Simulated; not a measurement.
# As4Se6, a composed functional: a self-consistent calculation at fixed positions

Program: an electronic-structure code (development build), plane waves with its own PAW datasets. The cell is a slab in vacuum. It was generated, and needn't be a real material.

## Input

Lengths are in Å, energies in eV and positions fractional. Keys for the starting density, mixing and convergence are left out.

```yaml
crystal:
  lattice:
    - [3.671096, 0.0, 0.0]
    - [0.019364, -9.282652, 0.0]
    - [0.0, 0.0, 22.46528942]
  atoms:
    - { symbol: As, position: [0.991547, 0.846527, 0.51384325] }
    - { symbol: As, position: [0.457793, 0.204718, 0.55728459] }
    - { symbol: As, position: [0.383146, 0.573966, 0.45671444] }
    - { symbol: As, position: [0.886933, 0.540418, 0.62163853] }
    - { symbol: Se, position: [0.928505, 0.739605, 0.41507113] }
    - { symbol: Se, position: [0.919059, 0.29818, 0.37836147] }
    - { symbol: Se, position: [0.356224, 0.682348, 0.56659323] }
    - { symbol: Se, position: [0.915275, 0.356521, 0.51766723] }
    - { symbol: Se, position: [0.874869, 0.996914, 0.61395372] }
    - { symbol: Se, position: [0.343579, 0.056446, 0.46865682] }
kpoints:
  mp_grid: { grid: [5, 2, 1], shift: [0.0, 0.5, 0.0] }
magnetization:
  spin_polarized: false
scf:
  occupations: { method: fermi_dirac, width: 0.0159 }
  lower_state_search: "off"
hamiltonian:
  pseudopotentials: { kind: paw }
  xc: { exchange: r2scan, correlation: pbe }
efield:
  axis: 3
  dipole_correction: true
basis:
  ecutwfc: 500
```

## Result

- Free energy: -52316.1267 eV per cell, -5231.6127 eV per atom (its zero depends on the PAW datasets)
- Energy extrapolated to zero smearing: -52316.1225 eV per cell
- Valence electrons: 156
- k-points at the start of the run: 5
- Spin: not polarised

Electrons near each atom are the smooth valence density's integral over a sphere (radii in Å: As 1.40, Se 1.40). The spheres may overlap, only waves up to 11 Å⁻¹ are summed, and the values aren't ionic charges.

| Atom | Electrons |
|---|---|
| As 1 | 14.08 |
| As 2 | 13.92 |
| As 3 | 13.74 |
| As 4 | 13.74 |
| Se 5 | 15.02 |
| Se 6 | 14.60 |
| Se 7 | 15.13 |
| Se 8 | 15.01 |
| Se 9 | 14.84 |
| Se 10 | 14.89 |

Long-wave Fourier components of the smooth valence density, as its integral over the cell times exp(-iG·r), in electrons:

| h k l | d, Å | Re | Im |
|---|---|---|---|
| 0 0 1 | 22.465 | -137 | 9.26 |
| 0 0 2 | 11.233 | 87.9 | -14.2 |
| 0 1 0 | 9.283 | -5.98 | 5.38 |
| 0 1 1 | 8.579 | -0.96 | -2.43 |
| 0 1 -1 | 8.579 | 8.93 | -9.19 |
| 0 0 3 | 7.488 | -32.6 | 13.2 |
| 0 1 2 | 7.155 | 5.31 | 0.96 |
| 0 1 -2 | 7.155 | -3.85 | 11.3 |
| 0 1 3 | 5.828 | -2.95 | 0.20 |
| 0 1 -3 | 5.828 | -7.70 | -8.63 |
| 0 0 4 | 5.616 | -7.12 | -7.77 |
| 0 1 4 | 4.805 | -4.81 | -2.40 |
| 0 1 -4 | 4.805 | 19.6 | 0.37 |
| 0 2 0 | 4.641 | -8.87 | -10.2 |

This state isn't known to be the ground state.
